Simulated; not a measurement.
# B4COCl6, r2SCAN: a self-consistent calculation at fixed positions

Program: an electronic-structure code (development build), plane waves with its own PAW datasets. The cell is strained, with displaced atoms. It was generated, and needn't be a real material.

## Input

Lengths are in Å, energies in eV and positions fractional. Keys for the starting density, mixing and convergence are left out.

```yaml
crystal:
  lattice:
    - [5.341564, 3.323395, 2.357071]
    - [-5.497193, 3.269122, 2.76927]
    - [-0.124816, -6.531959, 2.486088]
  atoms:
    - { symbol: B, position: [0.298497, 0.29734, 0.298616] }
    - { symbol: B, position: [0.313053, 0.317511, 0.064476] }
    - { symbol: B, position: [0.066159, 0.320045, 0.316066] }
    - { symbol: B, position: [0.321891, 0.071171, 0.321295] }
    - { symbol: C, position: [0.503272, 0.509187, 0.503178] }
    - { symbol: O, position: [0.645239, 0.651684, 0.649437] }
    - { symbol: Cl, position: [0.124792, 0.119452, 0.807249] }
    - { symbol: Cl, position: [0.801755, 0.122863, 0.128181] }
    - { symbol: Cl, position: [0.124358, 0.806196, 0.122392] }
    - { symbol: Cl, position: [0.530099, 0.536315, 0.081626] }
    - { symbol: Cl, position: [0.074947, 0.535855, 0.529863] }
    - { symbol: Cl, position: [0.536261, 0.075292, 0.543358] }
kpoints:
  mp_grid: { grid: [3, 3, 3], shift: [0.0, 0.5, 0.0] }
magnetization:
  spin_polarized: false
scf:
  occupations: { method: fermi_dirac }
  lower_state_search: "off"
hamiltonian:
  pseudopotentials: { kind: paw }
  xc: r2scan
basis:
  ecutwfc: 500
```

## Result

- Free energy: -7954.1831 eV per cell, -662.8486 eV per atom (its zero depends on the PAW datasets)
- Energy extrapolated to zero smearing: -7954.1831 eV per cell
- Valence electrons: 64
- k-points at the start of the run: 14
- Spin: not polarised

Electrons near each atom are the smooth valence density's integral over a sphere (radii in Å: B 1.15, C 1.06, O 0.95, Cl 1.28). The spheres may overlap, only waves up to 11 Å⁻¹ are summed, and the values aren't ionic charges.

| Atom | Electrons |
|---|---|
| B 1 | 3.78 |
| B 2 | 3.41 |
| B 3 | 3.47 |
| B 4 | 3.45 |
| C 5 | 5.17 |
| O 6 | 6.08 |
| Cl 7 | 6.42 |
| Cl 8 | 6.42 |
| Cl 9 | 6.36 |
| Cl 10 | 6.36 |
| Cl 11 | 6.36 |
| Cl 12 | 6.42 |

Long-wave Fourier components of the smooth valence density, as its integral over the cell times exp(-iG·r), in electrons:

| h k l | d, Å | Re | Im |
|---|---|---|---|
| 0 1 0 | 6.140 | -2.78 | -5.70 |
| 0 0 1 | 5.963 | -3.05 | -6.13 |
| 1 0 0 | 5.776 | -3.23 | -6.06 |
| 1 0 -1 | 5.630 | 8.96 | -0.03 |
| 0 1 -1 | 5.577 | 9.20 | -0.76 |
| 1 -1 0 | 5.408 | 8.73 | 0.35 |
| 1 1 -1 | 4.157 | 7.55 | 4.71 |
| 1 -1 -1 | 4.143 | 7.40 | -4.51 |
| 1 -1 1 | 3.882 | 7.48 | 4.04 |
| 0 1 1 | 3.600 | 1.36 | -0.91 |
| 1 1 0 | 3.562 | 1.33 | -1.27 |
| 1 0 1 | 3.437 | 1.33 | -1.92 |
| 0 2 -1 | 3.348 | -14.4 | 2.08 |
| 1 0 -2 | 3.345 | -14.2 | -3.19 |

This state isn't known to be the ground state.
